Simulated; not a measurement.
# KBeF6, a composed functional: a self-consistent calculation at fixed positions

Program: an electronic-structure code (development build), plane waves with its own PAW datasets. The cell is a known structure type with other elements put in, then strained and with its atoms displaced. It was generated, and needn't be a real material.

## Input

Lengths are in Å, energies in eV and positions fractional. Keys for the starting density, mixing and convergence are left out.

```yaml
crystal:
  lattice:
    - [3.498138, 2.029395, 2.312125]
    - [-3.506493, 2.021068, 2.33207]
    - [-0.011388, -4.055276, 2.326299]
  atoms:
    - { symbol: K, position: [0.503748, 0.485443, 0.501122] }
    - { symbol: Be, position: [0.994793, 0.001833, 0.993222] }
    - { symbol: F, position: [0.264639, 0.234555, 0.924722] }
    - { symbol: F, position: [0.917617, 0.277854, 0.207277] }
    - { symbol: F, position: [0.223475, 0.911865, 0.266179] }
    - { symbol: F, position: [0.728989, 0.777865, 0.069318] }
    - { symbol: F, position: [0.075596, 0.726077, 0.770708] }
    - { symbol: F, position: [0.774509, 0.07736, 0.735212] }
kpoints:
  mp_grid: { grid: [4, 4, 4], shift: [0.0, 0.0, 0.5] }
magnetization:
  spin_polarized: false
scf:
  occupations: { method: fermi_dirac }
  lower_state_search: "off"
hamiltonian:
  pseudopotentials: { kind: paw }
  xc: { exchange: r2scan, correlation: pbe }
basis:
  ecutwfc: 500
```

## Result

- Free energy: -6489.9967 eV per cell, -811.2496 eV per atom (its zero depends on the PAW datasets)
- Energy extrapolated to zero smearing: -6489.7941 eV per cell
- Valence electrons: 53
- k-points at the start of the run: 32
- Spin: not polarised

Electrons near each atom are the smooth valence density's integral over a sphere (radii in Å: K 1.40, Be 1.31, F 0.96). The spheres may overlap, only waves up to 11 Å⁻¹ are summed, and the values aren't ionic charges.

| Atom | Electrons |
|---|---|
| K 1 | 7.83 |
| Be 2 | 5.87 |
| F 3 | 6.59 |
| F 4 | 6.59 |
| F 5 | 6.57 |
| F 6 | 6.59 |
| F 7 | 6.58 |
| F 8 | 6.61 |

Long-wave Fourier components of the smooth valence density, as its integral over the cell times exp(-iG·r), in electrons:

| h k l | d, Å | Re | Im |
|---|---|---|---|
| 0 0 1 | 4.585 | 6.86 | 0.48 |
| 0 1 0 | 4.584 | 4.90 | -0.29 |
| 1 0 0 | 4.567 | 5.96 | 0.41 |
| 1 0 -1 | 3.512 | 7.99 | 0.17 |
| 0 1 -1 | 3.505 | 6.83 | -0.41 |
| 1 -1 0 | 3.502 | 6.38 | -0.08 |
| 0 1 1 | 3.030 | 5.24 | -0.16 |
| 1 1 0 | 3.022 | 5.11 | 0.87 |
| 1 0 1 | 3.016 | 5.29 | 0.64 |
| 1 -1 -1 | 2.791 | 4.40 | 0.93 |
| 1 1 -1 | 2.785 | 3.97 | -0.29 |
| 1 -1 1 | 2.776 | 3.32 | 2.39 |
| 1 1 1 | 2.324 | -27.0 | -1.09 |
| 0 0 2 | 2.293 | -7.63 | -0.89 |

This state isn't known to be the ground state.
